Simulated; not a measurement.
# O6Mn2Ca2, PBE +U: a self-consistent calculation at fixed positions

Program: an electronic-structure code (development build), plane waves with its own PAW datasets. The cell is a known structure type with other elements put in, at an estimated volume. It was generated, and needn't be a real material.

## Input

Lengths are in Å, energies in eV and positions fractional. Keys for the starting density, mixing and convergence are left out.

```yaml
crystal:
  lattice:
    - [3.969115, 3.969115, 0.0]
    - [3.969115, -3.969115, 0.0]
    - [0.0, 0.0, 3.969115]
  atoms:
    - { symbol: O, position: [0.0, 0.5, 0.0], spin: 0.0 }
    - { symbol: O, position: [0.5, 0.0, 0.0], spin: 0.0 }
    - { symbol: O, position: [0.25, 0.75, 0.5], spin: 0.0 }
    - { symbol: O, position: [0.75, 0.25, 0.5], spin: 0.0 }
    - { symbol: O, position: [0.25, 0.25, 0.5], spin: 0.0 }
    - { symbol: O, position: [0.75, 0.75, 0.5], spin: 0.0 }
    - { symbol: Mn, position: [0.0, 0.5, 0.5], spin: 4.5 }
    - { symbol: Mn, position: [0.5, 0.0, 0.5], spin: -4.5 }
    - { symbol: Ca, position: [0.0, 0.0, 0.0], spin: 0.0 }
    - { symbol: Ca, position: [0.5, 0.5, 0.0], spin: 0.0 }
kpoints:
  mp_grid: { grid: [3, 3, 5], shift: [0.0, 0.0, 0.5] }
magnetization:
  spin_polarized: true
scf:
  occupations: { method: gaussian, width: 0.0363 }
hamiltonian:
  pseudopotentials: { kind: paw }
  xc: pbe
  hubbard:
    projectors: all-electron-ortho-atomic
    sites: [{ species: Mn, l: d, u_eff: 6.97 }]
    double_counting: amf
basis:
  ecutwfc: 420
```

## Result

- Free energy: -14847.7725 eV per cell, -1484.7773 eV per atom (its zero depends on the PAW datasets)
- Energy extrapolated to zero smearing: -14847.7720 eV per cell
- Valence electrons: 86
- k-points at the start of the run: 23 (the crystal's symmetry wasn't imposed)
- Spin: collinear
- Total spin moment of the cell: about 1.9 μB

Electrons near each atom are the smooth valence density's integral over a sphere (radii in Å: O 0.95, Mn 1.40, Ca 1.40). The spheres may overlap, only waves up to 11 Å⁻¹ are summed, and the values aren't ionic charges. The spin moments are the program's own, from other spheres that don't overlap.

| Atom | Electrons | Spin moment, μB |
|---|---|---|
| O 1 | 5.62 | 0.16 |
| O 2 | 5.62 | 0.15 |
| O 3 | 5.63 | 0.13 |
| O 4 | 5.63 | 0.13 |
| O 5 | 5.61 | 0.32 |
| O 6 | 5.61 | 0.32 |
| Mn 7 | 14.94 | 0.26 |
| Mn 8 | 14.94 | 0.27 |
| Ca 9 | 8.28 | 0.00 |
| Ca 10 | 8.28 | 0.00 |

Long-wave Fourier components of the smooth valence density, as its integral over the cell times exp(-iG·r), in electrons:

| h k l | d, Å | Re | Im |
|---|---|---|---|
| 0 0 1 | 3.969 | -20.0 | 0.00 |
| 1 1 0 | 3.969 | -19.9 | 0.00 |
| 1 -1 0 | 3.969 | -20.0 | 0.00 |
| 0 2 0 | 2.807 | 21.3 | 0.00 |
| 1 1 1 | 2.807 | 21.3 | 0.00 |
| 1 1 -1 | 2.807 | 21.3 | 0.00 |
| 1 -1 1 | 2.807 | 21.3 | 0.00 |
| 1 -1 -1 | 2.807 | 21.3 | 0.00 |
| 2 0 0 | 2.807 | 21.3 | 0.00 |
| 0 2 1 | 2.292 | 13.1 | 0.00 |
| 0 2 -1 | 2.292 | 13.1 | 0.00 |
| 2 0 1 | 2.292 | 13.1 | 0.00 |
| 2 0 -1 | 2.292 | 13.1 | 0.00 |
| 0 0 2 | 1.985 | 39.5 | 0.00 |

This state isn't known to be the ground state.
